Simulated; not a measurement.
# Rb2N6C8, r2SCAN: a self-consistent calculation at fixed positions

Program: an electronic-structure code (development build), plane waves with its own PAW datasets. The cell is a known structure type with other elements put in, then strained and with its atoms displaced. It was generated, and needn't be a real material.

## Input

Lengths are in Å, energies in eV and positions fractional. Keys for the starting density, mixing and convergence are left out.

```yaml
crystal:
  lattice:
    - [0.087052, -0.117611, 6.805451]
    - [4.56903, -5.86216, 3.553807]
    - [4.155252, 5.602426, -3.441875]
  atoms:
    - { symbol: Rb, position: [0.197468, 0.587101, 0.883249] }
    - { symbol: Rb, position: [0.913791, 0.391812, 0.100893] }
    - { symbol: "N", position: [0.319045, 0.736546, 0.775684] }
    - { symbol: "N", position: [0.296285, 0.271461, 0.234228] }
    - { symbol: C, position: [0.413206, 0.815596, 0.700161] }
    - { symbol: C, position: [0.547898, 0.197035, 0.298463] }
    - { symbol: "N", position: [0.055192, 0.778004, 0.170913] }
    - { symbol: "N", position: [0.664543, 0.207841, 0.850934] }
    - { symbol: "N", position: [0.04646, 0.344337, 0.735409] }
    - { symbol: "N", position: [0.685161, 0.648046, 0.297285] }
    - { symbol: C, position: [0.904941, 0.931942, 0.236267] }
    - { symbol: C, position: [0.673631, 0.043761, 0.752151] }
    - { symbol: C, position: [0.907033, 0.237188, 0.55707] }
    - { symbol: C, position: [0.580775, 0.753425, 0.416567] }
    - { symbol: C, position: [0.770543, 0.133304, 0.348149] }
    - { symbol: C, position: [0.533563, 0.88235, 0.619657] }
kpoints:
  mp_grid: { grid: [3, 3, 3], shift: [0.0, 0.5, 0.0] }
magnetization:
  spin_polarized: false
scf:
  occupations: { method: fermi_dirac }
  lower_state_search: "off"
hamiltonian:
  pseudopotentials: { kind: paw }
  xc: r2scan
basis:
  ecutwfc: 500
```

## Result

- Free energy: -10859.2856 eV per cell, -678.7054 eV per atom (its zero depends on the PAW datasets)
- Energy extrapolated to zero smearing: -10859.2855 eV per cell
- Valence electrons: 80
- k-points at the start of the run: 14
- Spin: not polarised

Electrons near each atom are the smooth valence density's integral over a sphere (radii in Å: Rb 1.40, N 1.02, C 1.06). The spheres may overlap, only waves up to 11 Å⁻¹ are summed, and the values aren't ionic charges.

| Atom | Electrons |
|---|---|
| Rb 1 | 7.65 |
| Rb 2 | 7.68 |
| N 3 | 4.66 |
| N 4 | 4.75 |
| C 5 | 3.70 |
| C 6 | 4.34 |
| N 7 | 4.96 |
| N 8 | 5.10 |
| N 9 | 4.67 |
| N 10 | 5.16 |
| C 11 | 4.18 |
| C 12 | 4.27 |
| C 13 | 3.74 |
| C 14 | 4.44 |
| C 15 | 4.54 |
| C 16 | 3.88 |

Long-wave Fourier components of the smooth valence density, as its integral over the cell times exp(-iG·r), in electrons:

| h k l | d, Å | Re | Im |
|---|---|---|---|
| 0 1 0 | 7.107 | -2.26 | -0.72 |
| 0 0 1 | 6.720 | 3.30 | -0.62 |
| 1 1 -1 | 5.917 | 0.54 | 4.75 |
| 1 0 0 | 5.748 | 1.69 | 5.14 |
| 0 1 -1 | 5.664 | -6.95 | -1.78 |
| 1 1 0 | 5.425 | 0.42 | 1.68 |
| 1 0 -1 | 5.299 | 0.03 | -1.39 |
| 0 1 1 | 4.356 | -12.1 | -1.26 |
| 1 2 -1 | 4.045 | -15.9 | 13.6 |
| 1 -1 0 | 3.888 | -17.4 | 14.2 |
| 1 1 -2 | 3.851 | 13.8 | -14.1 |
| 1 0 1 | 3.801 | 17.4 | -11.2 |
| 1 2 0 | 3.597 | 9.13 | 12.0 |
| 0 2 0 | 3.554 | -18.3 | 0.51 |

This state isn't known to be the ground state.
